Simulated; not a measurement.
# TiFe3N, HSE06: a self-consistent calculation at fixed positions

Program: an electronic-structure code (development build), plane waves with its own PAW datasets. The cell is a known structure type with other elements put in, at an estimated volume. It was generated, and needn't be a real material.

## Input

Lengths are in Å, energies in eV and positions fractional. Keys for the starting density, mixing and convergence are left out.

```yaml
crystal:
  lattice:
    - [3.653761, 0.0, 0.0]
    - [0.0, 3.653761, 0.0]
    - [0.0, 0.0, 3.653761]
  atoms:
    - { symbol: Ti, position: [0.0, 0.0, 0.0], spin: 1.0 }
    - { symbol: Fe, position: [0.0, 0.5, 0.5], spin: 4.0 }
    - { symbol: Fe, position: [0.5, 0.0, 0.5], spin: 4.0 }
    - { symbol: Fe, position: [0.5, 0.5, 0.0], spin: 4.0 }
    - { symbol: "N", position: [0.5, 0.5, 0.5], spin: 0.0 }
kpoints:
  mp_grid: { grid: [5, 5, 5], shift: [0, 0, 0] }
magnetization:
  spin_polarized: true
scf:
  occupations: { method: fermi_dirac }
hamiltonian:
  pseudopotentials: { kind: paw }
  xc: hse06
basis:
  ecutwfc: 420
```

## Result

- Free energy: -16319.5868 eV per cell, -3263.9174 eV per atom (its zero depends on the PAW datasets)
- Energy extrapolated to zero smearing: -16319.5698 eV per cell
- Valence electrons: 65
- k-points at the start of the run: 10
- Spin: collinear
- Total spin moment of the cell: about 1.7 μB

Electrons near each atom are the smooth valence density's integral over a sphere (radii in Å: Ti 1.40, Fe 1.40, N 1.02). The spheres may overlap, only waves up to 11 Å⁻¹ are summed, and the values aren't ionic charges. The spin moments are the program's own, from other spheres that don't overlap.

| Atom | Electrons | Spin moment, μB |
|---|---|---|
| Ti 1 | 11.37 | -0.45 |
| Fe 2 | 16.97 | -2.10 |
| Fe 3 | 16.98 | 2.15 |
| Fe 4 | 16.98 | 2.15 |
| N 5 | 5.56 | 0.01 |

Long-wave Fourier components of the smooth valence density, as its integral over the cell times exp(-iG·r), in electrons:

| h k l | d, Å | Re | Im |
|---|---|---|---|
| 0 0 1 | 3.654 | -7.95 | 0.00 |
| 0 1 0 | 3.654 | -7.95 | 0.00 |
| 1 0 0 | 3.654 | -7.95 | 0.00 |
| 0 1 1 | 2.584 | -1.23 | 0.00 |
| 0 1 -1 | 2.584 | -1.23 | 0.00 |
| 1 0 1 | 2.584 | -1.21 | 0.00 |
| 1 0 -1 | 2.584 | -1.21 | 0.00 |
| 1 1 0 | 2.584 | -1.21 | 0.00 |
| 1 -1 0 | 2.584 | -1.21 | 0.00 |
| 1 1 1 | 2.110 | 29.2 | 0.00 |
| 1 1 -1 | 2.110 | 29.2 | 0.00 |
| 1 -1 1 | 2.110 | 29.2 | 0.00 |
| 1 -1 -1 | 2.110 | 29.2 | 0.00 |
| 0 0 2 | 1.827 | 28.8 | 0.00 |

This state isn't known to be the ground state. A hybrid can settle in a wrong state on a partly filled d or f shell, so these values are doubtful.
